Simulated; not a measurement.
# Ga, a composed functional: a self-consistent calculation at fixed positions

Program: an electronic-structure code (development build), plane waves with its own PAW datasets. The system is an isolated atom, molecule or cluster in a periodic box.

## Input

Lengths are in Å, energies in eV and positions fractional. Keys for the starting density, mixing and convergence are left out.

```yaml
crystal:
  lattice:
    - [8.977612, 0.0, 0.0]
    - [0.0, 11.414437, 0.0]
    - [0.0, 0.0, 10.372898]
  atoms:
    - { symbol: Ga, position: [0.326592, 0.225519, 0.991862] }
kpoints:
  mp_grid: { grid: [1, 1, 1], shift: [0.0, 0.0, 0.0] }
magnetization:
  spin_polarized: false
scf:
  occupations: { method: fermi_dirac }
  lower_state_search: "off"
hamiltonian:
  pseudopotentials: { kind: paw }
  xc: { exchange: r2scan, correlation: pbesol }
basis:
  ecutwfc: 500
```

## Result

- Free energy: -3792.0249 eV per cell, -3792.0249 eV per atom (its zero depends on the PAW datasets)
- Energy extrapolated to zero smearing: -3791.9068 eV per cell
- Valence electrons: 13
- k-points at the start of the run: 1
- Spin: not polarised

Electrons near each atom are the smooth valence density's integral over a sphere (radii in Å: Ga 1.40). The spheres may overlap, only waves up to 11 Å⁻¹ are summed, and the values aren't ionic charges.

| Atom | Electrons |
|---|---|
| Ga 1 | 11.48 |

Long-wave Fourier components of the smooth valence density, as its integral over the cell times exp(-iG·r), in electrons:

| h k l | d, Å | Re | Im |
|---|---|---|---|
| 0 1 0 | 11.414 | 1.92 | -12.4 |
| 0 0 1 | 10.373 | 12.4 | 0.63 |
| 1 0 0 | 8.978 | -5.72 | -11.0 |
| 0 1 1 | 7.677 | 2.44 | -11.7 |
| 0 1 -1 | 7.677 | 1.23 | -11.9 |
| 1 1 0 | 7.056 | -11.3 | 3.84 |
| 1 -1 0 | 7.056 | 9.62 | -7.09 |
| 1 0 1 | 6.788 | -4.95 | -10.8 |
| 1 0 -1 | 6.788 | -6.02 | -10.2 |
| 1 1 1 | 5.835 | -11.1 | 3.13 |
| 1 1 -1 | 5.835 | -10.7 | 4.25 |
| 1 -1 1 | 5.835 | 9.59 | -6.34 |
| 1 -1 -1 | 5.835 | 8.89 | -7.28 |
| 0 2 0 | 5.707 | -10.8 | -3.43 |

This state isn't known to be the ground state.
